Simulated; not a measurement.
# O6Ti2Hg2, PBE +U: a self-consistent calculation at fixed positions

Program: an electronic-structure code (development build), plane waves with its own PAW datasets. The cell is strained, with displaced atoms. It was generated, and needn't be a real material.

## Input

Lengths are in Å, energies in eV and positions fractional. Keys for the starting density, mixing and convergence are left out.

```yaml
crystal:
  lattice:
    - [2.556735, 4.416003, 0.005443]
    - [-2.727389, 4.51453, 0.059145]
    - [-2.715784, 1.569124, 4.390556]
  atoms:
    - { symbol: O, position: [0.653002, 0.112005, 0.743967] }
    - { symbol: O, position: [0.277414, 0.911873, 0.734095] }
    - { symbol: O, position: [0.834106, 0.513247, 0.73596] }
    - { symbol: O, position: [0.750479, 0.077462, 0.263197] }
    - { symbol: O, position: [0.353339, 0.892165, 0.231396] }
    - { symbol: O, position: [0.164487, 0.485021, 0.24928] }
    - { symbol: Ti, position: [0.007772, 0.958297, 0.023694] }
    - { symbol: Ti, position: [0.51855, 0.033537, 0.514065] }
    - { symbol: Hg, position: [0.269856, 0.496837, 0.730022] }
    - { symbol: Hg, position: [0.767289, 0.50596, 0.268445] }
kpoints:
  mp_grid: { grid: [4, 5, 4], shift: [0.0, 0.5, 0.0] }
magnetization:
  spin_polarized: false
scf:
  occupations: { method: fermi_dirac }
hamiltonian:
  pseudopotentials: { kind: paw }
  xc: pbe
  hubbard:
    projectors: all-electron-ortho-atomic
    sites: [{ species: Ti, l: d, u_eff: 1.02 }]
basis:
  ecutwfc: 420
```

## Result

- Free energy: -36029.1710 eV per cell, -3602.9171 eV per atom (its zero depends on the PAW datasets)
- Energy extrapolated to zero smearing: -36029.1710 eV per cell
- Valence electrons: 100
- k-points at the start of the run: 42
- Spin: not polarised

Electrons near each atom are the smooth valence density's integral over a sphere (radii in Å: O 0.95, Ti 1.40, Hg 1.40). The spheres may overlap, only waves up to 11 Å⁻¹ are summed, and the values aren't ionic charges.

| Atom | Electrons |
|---|---|
| O 1 | 5.95 |
| O 2 | 5.76 |
| O 3 | 5.69 |
| O 4 | 5.80 |
| O 5 | 5.75 |
| O 6 | 5.93 |
| Ti 7 | 12.26 |
| Ti 8 | 13.17 |
| Hg 9 | 18.78 |
| Hg 10 | 18.88 |

Eigenvalues of the Hubbard occupation matrices (for one spin):

- Ti 7 3d: 0.18 0.18 0.21 0.29 0.31
- Ti 8 3d: 0.19 0.20 0.22 0.29 0.31

Long-wave Fourier components of the smooth valence density, as its integral over the cell times exp(-iG·r), in electrons:

| h k l | d, Å | Re | Im |
|---|---|---|---|
| 0 1 1 | 4.391 | 5.44 | 3.74 |
| 0 0 1 | 4.352 | -4.84 | -0.50 |
| 1 0 0 | 4.217 | -1.94 | 0.85 |
| 1 1 0 | 4.205 | -1.44 | 4.36 |
| 0 1 0 | 3.728 | -6.38 | 0.85 |
| 1 1 1 | 3.708 | -5.43 | 0.17 |
| 1 0 -1 | 3.707 | -5.57 | 3.85 |
| 0 1 2 | 2.698 | 30.5 | -3.09 |
| 1 -1 -1 | 2.640 | 22.9 | -1.33 |
| 1 2 1 | 2.635 | 25.0 | -5.18 |
| 1 0 1 | 2.624 | 28.6 | -6.45 |
| 1 1 -1 | 2.617 | 27.9 | -2.26 |
| 2 1 0 | 2.551 | 21.9 | -5.41 |
| 1 -1 -2 | 2.278 | 10.6 | -3.21 |

This state isn't known to be the ground state.
